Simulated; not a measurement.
# Cd2C2S6, r2SCAN: a self-consistent calculation at fixed positions

Program: an electronic-structure code (development build), plane waves with its own PAW datasets. The cell is a known structure type with other elements put in, at an estimated volume. It was generated, and needn't be a real material.

## Input

Lengths are in Å, energies in eV and positions fractional. Keys for the starting density, mixing and convergence are left out.

```yaml
crystal:
  lattice:
    - [2.998305, 5.193214, 0.0]
    - [-2.998305, 5.193214, 0.0]
    - [-2.998305, 1.731068, 6.259317]
  atoms:
    - { symbol: Cd, position: [0.3291, 0.3418, 0.9873] }
    - { symbol: Cd, position: [0.67128, 0.65744, 0.01394] }
    - { symbol: C, position: [0.0567, 0.8866, 0.17] }
    - { symbol: C, position: [0.9424, 0.1152, 0.8271] }
    - { symbol: S, position: [0.7651, 0.1362, 0.2603] }
    - { symbol: S, position: [0.0987, 0.5048, 0.2603] }
    - { symbol: S, position: [0.3965, 0.8384, 0.2603] }
    - { symbol: S, position: [0.2303, 0.8648, 0.7413] }
    - { symbol: S, position: [0.9049, 0.489, 0.7413] }
    - { symbol: S, position: [0.6061, 0.1636, 0.7413] }
kpoints:
  mp_grid: { grid: [4, 4, 3], shift: [0.0, 0.0, 0.5] }
magnetization:
  spin_polarized: false
scf:
  occupations: { method: cold, width: 0.2383 }
  lower_state_search: "off"
hamiltonian:
  pseudopotentials: { kind: paw }
  xc: r2scan
basis:
  ecutwfc: 500
```

## Result

- Free energy: -22471.4063 eV per cell, -2247.1406 eV per atom (its zero depends on the PAW datasets)
- Energy extrapolated to zero smearing: -22471.3976 eV per cell
- Valence electrons: 84
- k-points at the start of the run: 26
- Spin: not polarised

Electrons near each atom are the smooth valence density's integral over a sphere (radii in Å: Cd 1.40, C 1.06, S 1.32). The spheres may overlap, only waves up to 11 Å⁻¹ are summed, and the values aren't ionic charges.

| Atom | Electrons |
|---|---|
| Cd 1 | 18.79 |
| Cd 2 | 18.78 |
| C 3 | 3.51 |
| C 4 | 3.56 |
| S 5 | 5.25 |
| S 6 | 5.25 |
| S 7 | 5.25 |
| S 8 | 5.27 |
| S 9 | 5.27 |
| S 10 | 5.27 |

Long-wave Fourier components of the smooth valence density, as its integral over the cell times exp(-iG·r), in electrons:

| h k l | d, Å | Re | Im |
|---|---|---|---|
| 0 0 1 | 6.259 | 37.2 | -0.10 |
| 0 1 1 | 5.005 | -9.01 | 0.03 |
| 1 0 0 | 5.005 | -9.02 | 0.03 |
| 1 1 0 | 5.005 | -9.02 | -0.03 |
| 0 1 0 | 4.544 | -12.0 | -0.27 |
| 1 0 -1 | 4.544 | -12.0 | -0.28 |
| 1 1 1 | 4.544 | -12.0 | 0.28 |
| 1 1 -1 | 3.482 | -12.3 | -0.24 |
| 1 0 1 | 3.482 | -12.3 | 0.24 |
| 0 1 2 | 3.482 | -12.3 | 0.25 |
| 0 0 2 | 3.130 | 8.73 | -0.10 |
| 0 1 -1 | 3.043 | -18.4 | -0.09 |
| 1 0 -2 | 3.043 | -18.4 | -0.09 |
| 1 1 2 | 3.043 | -18.4 | 0.09 |

This state isn't known to be the ground state.
